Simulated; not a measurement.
# Ag3Tb3Ge3, PBEsol: a self-consistent calculation at fixed positions

Program: an electronic-structure code (development build), plane waves with its own PAW datasets. The cell is disordered. It was generated, and needn't be a real material.

## Input

Lengths are in Å, energies in eV and positions fractional. Keys for the starting density, mixing and convergence are left out.

```yaml
crystal:
  lattice:
    - [5.325583, -0.040059, -0.287989]
    - [0.839505, 6.934769, 0.526055]
    - [1.049284, -0.042269, 5.555728]
  atoms:
    - { symbol: Ag, position: [0.566423, 0.486697, 0.166831] }
    - { symbol: Tb, position: [0.686096, 0.559528, 0.638247] }
    - { symbol: Tb, position: [0.56134, 0.027645, 0.517884] }
    - { symbol: Tb, position: [0.165408, 0.372689, 0.901978] }
    - { symbol: Ge, position: [0.919016, 0.714759, 0.18191] }
    - { symbol: Ge, position: [0.638451, 0.158558, 0.980653] }
    - { symbol: Ge, position: [0.086749, 0.209886, 0.382452] }
    - { symbol: Ag, position: [0.03044, 0.975933, 0.757301] }
    - { symbol: Ag, position: [0.312477, 0.90898, 0.118796] }
kpoints:
  mp_grid: { grid: [4, 3, 3], shift: [0.0, 0.0, 0.5] }
magnetization:
  spin_polarized: false
scf:
  occupations: { method: fermi_dirac }
  lower_state_search: "off"
hamiltonian:
  pseudopotentials: { kind: paw }
  xc: pbesol
basis:
  ecutwfc: 420
```

## Result

- Free energy: -64824.9144 eV per cell, -7202.7683 eV per atom (its zero depends on the PAW datasets)
- Energy extrapolated to zero smearing: -64823.7148 eV per cell
- Valence electrons: 156
- k-points at the start of the run: 19
- Spin: not polarised

Electrons near each atom are the smooth valence density's integral over a sphere (radii in Å: Ag 1.40, Tb 1.40, Ge 1.40). The spheres may overlap, only waves up to 11 Å⁻¹ are summed, and the values aren't ionic charges.

| Atom | Electrons |
|---|---|
| Ag 1 | 18.17 |
| Tb 2 | 16.93 |
| Tb 3 | 16.94 |
| Tb 4 | 16.96 |
| Ge 5 | 12.81 |
| Ge 6 | 13.02 |
| Ge 7 | 12.90 |
| Ag 8 | 18.20 |
| Ag 9 | 18.14 |

Long-wave Fourier components of the smooth valence density, as its integral over the cell times exp(-iG·r), in electrons:

| h k l | d, Å | Re | Im |
|---|---|---|---|
| 0 1 0 | 6.944 | 11.1 | -9.07 |
| 0 0 1 | 5.588 | 16.5 | -4.01 |
| 1 0 0 | 5.261 | -4.70 | 4.05 |
| 0 1 1 | 4.524 | 0.15 | 5.81 |
| 1 1 0 | 4.406 | -1.01 | -15.7 |
| 0 1 -1 | 4.202 | -16.4 | -6.87 |
| 1 0 1 | 4.092 | -3.07 | -3.05 |
| 1 -1 0 | 4.009 | 14.8 | -18.6 |
| 1 1 1 | 3.747 | 5.77 | 14.0 |
| 1 0 -1 | 3.614 | 5.82 | -26.5 |
| 0 2 0 | 3.472 | 30.9 | -0.32 |
| 1 -1 1 | 3.339 | -17.3 | 1.76 |
| 1 1 -1 | 3.230 | 17.3 | 10.3 |
| 1 -1 -1 | 3.182 | 3.61 | -14.7 |

This state isn't known to be the ground state.
